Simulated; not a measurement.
# Si3O6, r2SCAN: a self-consistent calculation at fixed positions

Program: an electronic-structure code (development build), plane waves with its own PAW datasets. The cell matches entry 1535066 of the Crystallography Open Database, at 1.008 times its volume per atom.

## Input

Lengths are in Å, energies in eV and positions fractional. Keys for the starting density, mixing and convergence are left out.

```yaml
crystal:
  lattice:
    - [5.03354001, 0.0, 0.0]
    - [-2.51677, 4.359176, 0.0]
    - [0.0, 0.0, 5.5749965]
  atoms:
    - { symbol: Si, position: [0.4602, 0.0, 0.6667] }
    - { symbol: Si, position: [0.0, 0.4602, 0.33337] }
    - { symbol: Si, position: [0.5398, 0.5398, 3.0e-05] }
    - { symbol: O, position: [0.4259, 0.2771, 0.788] }
    - { symbol: O, position: [0.7229, 0.1488, 0.45467] }
    - { symbol: O, position: [0.8512, 0.5741, 0.12133] }
    - { symbol: O, position: [0.2771, 0.4259, 0.212] }
    - { symbol: O, position: [0.1488, 0.7229, 0.54533] }
    - { symbol: O, position: [0.5741, 0.8512, 0.87867] }
kpoints:
  mp_grid: { grid: [4, 4, 3], shift: [0.0, 0.0, 0.5] }
magnetization:
  spin_polarized: false
scf:
  occupations: { method: gaussian, width: 0.2596 }
  lower_state_search: "off"
hamiltonian:
  pseudopotentials: { kind: paw }
  xc: r2scan
basis:
  ecutwfc: 500
```

## Result

- Free energy: -5339.9494 eV per cell, -593.3277 eV per atom (its zero depends on the PAW datasets)
- Energy extrapolated to zero smearing: -5339.9494 eV per cell
- Valence electrons: 48
- k-points at the start of the run: 10
- Spin: not polarised

Electrons near each atom are the smooth valence density's integral over a sphere (radii in Å: Si 1.40, O 0.95). The spheres may overlap, only waves up to 11 Å⁻¹ are summed, and the values aren't ionic charges.

| Atom | Electrons |
|---|---|
| Si 1 | 6.83 |
| Si 2 | 6.83 |
| Si 3 | 6.83 |
| O 4 | 5.98 |
| O 5 | 5.98 |
| O 6 | 5.98 |
| O 7 | 5.98 |
| O 8 | 5.98 |
| O 9 | 5.98 |

Long-wave Fourier components of the smooth valence density, as its integral over the cell times exp(-iG·r), in electrons:

| h k l | d, Å | Re | Im |
|---|---|---|---|
| 1 0 0 | 4.359 | -6.70 | 0.00 |
| 1 -1 0 | 4.359 | -6.70 | 0.00 |
| 0 1 0 | 4.359 | -6.70 | 0.00 |
| 0 1 1 | 3.434 | -6.79 | 11.8 |
| 0 1 -1 | 3.434 | -4.10 | -7.10 |
| 1 0 1 | 3.434 | -4.10 | -7.10 |
| 1 0 -1 | 3.434 | -6.79 | 11.8 |
| 1 -1 1 | 3.434 | 13.6 | 0.00 |
| 1 -1 -1 | 3.434 | 8.20 | 0.00 |
| 1 1 0 | 2.517 | -4.24 | 9.43 |
| 2 -1 0 | 2.517 | -4.24 | -9.43 |
| 1 -2 0 | 2.517 | -4.24 | 9.43 |
| 0 1 2 | 2.348 | 7.82 | 13.6 |
| 0 1 -2 | 2.348 | 1.29 | -2.23 |

This state isn't known to be the ground state.
